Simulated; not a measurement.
# Mn2Sb2, a composed functional: a self-consistent calculation at fixed positions

Program: an electronic-structure code (development build), plane waves with its own PAW datasets. The cell matches entry 1538185 of the Crystallography Open Database, at 1.026 times its volume per atom.

## Input

Lengths are in Å, energies in eV and positions fractional. Keys for the starting density, mixing and convergence are left out.

```yaml
crystal:
  lattice:
    - [4.18497862, 0.0, 0.0]
    - [-2.09248931, 3.62429841, 0.0]
    - [0.0, 0.0, 5.82104402]
  atoms:
    - { symbol: Mn, position: [0.0, 0.0, 0.0], spin: 4.5 }
    - { symbol: Mn, position: [0.0, 0.0, 0.5], spin: -4.5 }
    - { symbol: Sb, position: [0.3333, 0.6667, 0.25] }
    - { symbol: Sb, position: [0.6666, 0.3333, 0.75] }
kpoints:
  mp_grid: { grid: [5, 5, 3], shift: [0, 0, 0] }
magnetization:
  spin_polarized: true
scf:
  occupations: { method: methfessel_paxton, width: 0.0531 }
hamiltonian:
  pseudopotentials: { kind: paw }
  xc: { preset: r2scan0, exx: 0.109 }
basis:
  ecutwfc: 500
```

## Result

- Free energy: -20805.9347 eV per cell, -5201.4837 eV per atom (its zero depends on the PAW datasets)
- Energy extrapolated to zero smearing: -20805.9346 eV per cell
- Valence electrons: 60
- k-points at the start of the run: 24
- Spin: collinear
- Total spin moment of the cell: about -7.9 μB

Electrons near each atom are the smooth valence density's integral over a sphere (radii in Å: Mn 1.40, Sb 1.40). The spheres may overlap, only waves up to 11 Å⁻¹ are summed, and the values aren't ionic charges. The spin moments are the program's own, from other spheres that don't overlap.

| Atom | Electrons | Spin moment, μB |
|---|---|---|
| Mn 1 | 14.10 | -4.17 |
| Mn 2 | 14.10 | -4.17 |
| Sb 3 | 13.21 | 0.21 |
| Sb 4 | 13.21 | 0.21 |

Long-wave Fourier components of the smooth valence density, as its integral over the cell times exp(-iG·r), in electrons:

| h k l | d, Å | Re | Im |
|---|---|---|---|
| 0 1 0 | 3.624 | 12.6 | 0.00 |
| 1 0 0 | 3.624 | 12.6 | 0.00 |
| 1 -1 0 | 3.624 | 12.6 | 0.00 |
| 0 1 1 | 3.077 | 15.7 | 0.00 |
| 0 1 -1 | 3.077 | -15.7 | 0.00 |
| 1 0 1 | 3.077 | -15.7 | 0.00 |
| 1 0 -1 | 3.077 | 15.7 | 0.00 |
| 1 -1 1 | 3.077 | 15.7 | 0.00 |
| 1 -1 -1 | 3.077 | -15.7 | 0.00 |
| 0 0 2 | 2.910 | 2.89 | 0.00 |
| 0 1 2 | 2.269 | 23.6 | 0.00 |
| 0 1 -2 | 2.269 | 23.6 | 0.00 |
| 1 0 2 | 2.269 | 23.6 | 0.00 |
| 1 0 -2 | 2.269 | 23.6 | 0.00 |

This state isn't known to be the ground state.
